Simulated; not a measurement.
# Lu6As2Fe, a composed functional: a self-consistent calculation at fixed positions

Program: an electronic-structure code (development build), plane waves with its own PAW datasets. The cell is a known structure type with other elements put in, then strained and with its atoms displaced. It was generated, and needn't be a real material.

## Input

Lengths are in Å, energies in eV and positions fractional. Keys for the starting density, mixing and convergence are left out.

```yaml
crystal:
  lattice:
    - [7.742071, -0.049474, 0.028458]
    - [-3.913881, 6.559375, -0.096178]
    - [0.014659, -0.048743, 4.077563]
  atoms:
    - { symbol: Lu, position: [0.624116, 0.024013, 0.537984] }
    - { symbol: Lu, position: [0.423176, 0.433864, 0.50484] }
    - { symbol: Lu, position: [0.993791, 0.622496, 0.53355] }
    - { symbol: As, position: [0.322909, 0.643081, 0.024565] }
    - { symbol: As, position: [0.633469, 0.298294, 0.046056] }
    - { symbol: Lu, position: [0.273251, 0.996259, 0.046624] }
    - { symbol: Lu, position: [0.732232, 0.745757, 0.945441] }
    - { symbol: Lu, position: [0.017373, 0.224869, 0.033893] }
    - { symbol: Fe, position: [0.974511, 0.982734, 0.476747] }
kpoints:
  mp_grid: { grid: [3, 3, 5], shift: [0.5, 0.0, 0.5] }
magnetization:
  spin_polarized: false
scf:
  occupations: { method: cold, width: 0.1121 }
  lower_state_search: "off"
hamiltonian:
  pseudopotentials: { kind: paw }
  xc:
    exchange: { pbe: { weight: 1.0, kappa: 0.855, mu: 0.1274 } }
    correlation: pbe
basis:
  ecutwfc: 420
```

## Result

- Free energy: -101691.2209 eV per cell, -11299.0245 eV per atom (its zero depends on the PAW datasets)
- Energy extrapolated to zero smearing: -101691.2199 eV per cell
- Valence electrons: 196
- k-points at the start of the run: 23
- Spin: not polarised

Electrons near each atom are the smooth valence density's integral over a sphere (radii in Å: Lu 1.40, As 1.40, Fe 1.40). The spheres may overlap, only waves up to 11 Å⁻¹ are summed, and the values aren't ionic charges.

| Atom | Electrons |
|---|---|
| Lu 1 | 22.89 |
| Lu 2 | 22.88 |
| Lu 3 | 22.82 |
| As 4 | 14.16 |
| As 5 | 14.22 |
| Lu 6 | 23.03 |
| Lu 7 | 23.09 |
| Lu 8 | 23.06 |
| Fe 9 | 15.77 |

Long-wave Fourier components of the smooth valence density, as its integral over the cell times exp(-iG·r), in electrons:

| h k l | d, Å | Re | Im |
|---|---|---|---|
| 1 -1 0 | 6.698 | 15.6 | 1.30 |
| 1 0 0 | 6.623 | 2.77 | 4.23 |
| 0 1 0 | 6.533 | 13.4 | 3.30 |
| 0 0 1 | 4.077 | 8.60 | -1.00 |
| 2 -1 0 | 3.871 | -5.77 | 4.25 |
| 1 -2 0 | 3.817 | -20.4 | -1.64 |
| 1 1 0 | 3.775 | -0.34 | 13.0 |
| 1 -1 1 | 3.511 | 2.58 | 3.77 |
| 0 1 -1 | 3.497 | 23.5 | -0.43 |
| 1 0 -1 | 3.482 | 14.4 | -8.36 |
| 1 0 1 | 3.462 | -13.2 | -13.3 |
| 1 -1 -1 | 3.454 | 8.43 | 1.92 |
| 0 1 1 | 3.421 | -3.06 | -10.2 |
| 2 -2 0 | 3.349 | 7.83 | 24.2 |

This state isn't known to be the ground state.
